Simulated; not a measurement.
# O4Zr2, PBE: a self-consistent calculation at fixed positions

Program: an electronic-structure code (development build), plane waves with its own PAW datasets. The cell is strained, with displaced atoms. It was generated, and needn't be a real material.

## Input

Lengths are in Å, energies in eV and positions fractional. Keys for the starting density, mixing and convergence are left out.

```yaml
crystal:
  lattice:
    - [3.59514991, -0.01823381, -0.02729088]
    - [-0.01823381, 3.53755056, 0.01360249]
    - [-0.03937388, 0.01962498, 5.15140195]
  atoms:
    - { symbol: O, position: [0.99977854, 0.50407528, 0.04970302] }
    - { symbol: O, position: [0.99614097, 0.48603465, 0.54532535] }
    - { symbol: O, position: [0.50665732, 0.00226939, 0.44613859] }
    - { symbol: O, position: [0.48988732, 0.99314633, 0.94768063] }
    - { symbol: Zr, position: [0.99694292, 0.00522992, 0.99827497] }
    - { symbol: Zr, position: [0.49370889, 0.50375617, 0.49463498] }
kpoints:
  mp_grid: { grid: [5, 5, 4], shift: [0.0, 0.5, 0.0] }
magnetization:
  spin_polarized: false
scf:
  occupations: { method: fermi_dirac }
  lower_state_search: "off"
hamiltonian:
  pseudopotentials: { kind: paw }
  xc: pbe
basis:
  ecutwfc: 420
```

## Result

- Free energy: -10637.6674 eV per cell, -1772.9446 eV per atom (its zero depends on the PAW datasets)
- Energy extrapolated to zero smearing: -10637.6674 eV per cell
- Valence electrons: 48
- k-points at the start of the run: 51
- Spin: not polarised

Electrons near each atom are the smooth valence density's integral over a sphere (radii in Å: O 0.95, Zr 1.40). The spheres may overlap, only waves up to 11 Å⁻¹ are summed, and the values aren't ionic charges.

| Atom | Electrons |
|---|---|
| O 1 | 6.06 |
| O 2 | 6.01 |
| O 3 | 6.07 |
| O 4 | 6.01 |
| Zr 5 | 12.08 |
| Zr 6 | 12.09 |

Long-wave Fourier components of the smooth valence density, as its integral over the cell times exp(-iG·r), in electrons:

| h k l | d, Å | Re | Im |
|---|---|---|---|
| 0 0 1 | 5.151 | -0.03 | -0.39 |
| 1 0 0 | 3.595 | 0.02 | -0.13 |
| 0 1 0 | 3.537 | 0.02 | -0.23 |
| 1 0 -1 | 2.969 | 11.6 | -0.39 |
| 1 0 1 | 2.927 | 11.7 | -0.02 |
| 0 1 1 | 2.926 | 11.7 | 0.74 |
| 0 1 -1 | 2.906 | 11.4 | 0.06 |
| 0 0 2 | 2.575 | 23.5 | 0.93 |
| 1 -1 0 | 2.534 | -6.65 | 0.73 |
| 1 1 0 | 2.509 | -6.58 | -0.54 |
| 1 -1 -1 | 2.288 | 0.05 | -0.57 |
| 1 1 -1 | 2.260 | -0.32 | -0.26 |
| 1 -1 1 | 2.260 | -0.01 | -0.47 |
| 1 1 1 | 2.251 | 0.34 | -0.15 |

This state isn't known to be the ground state.
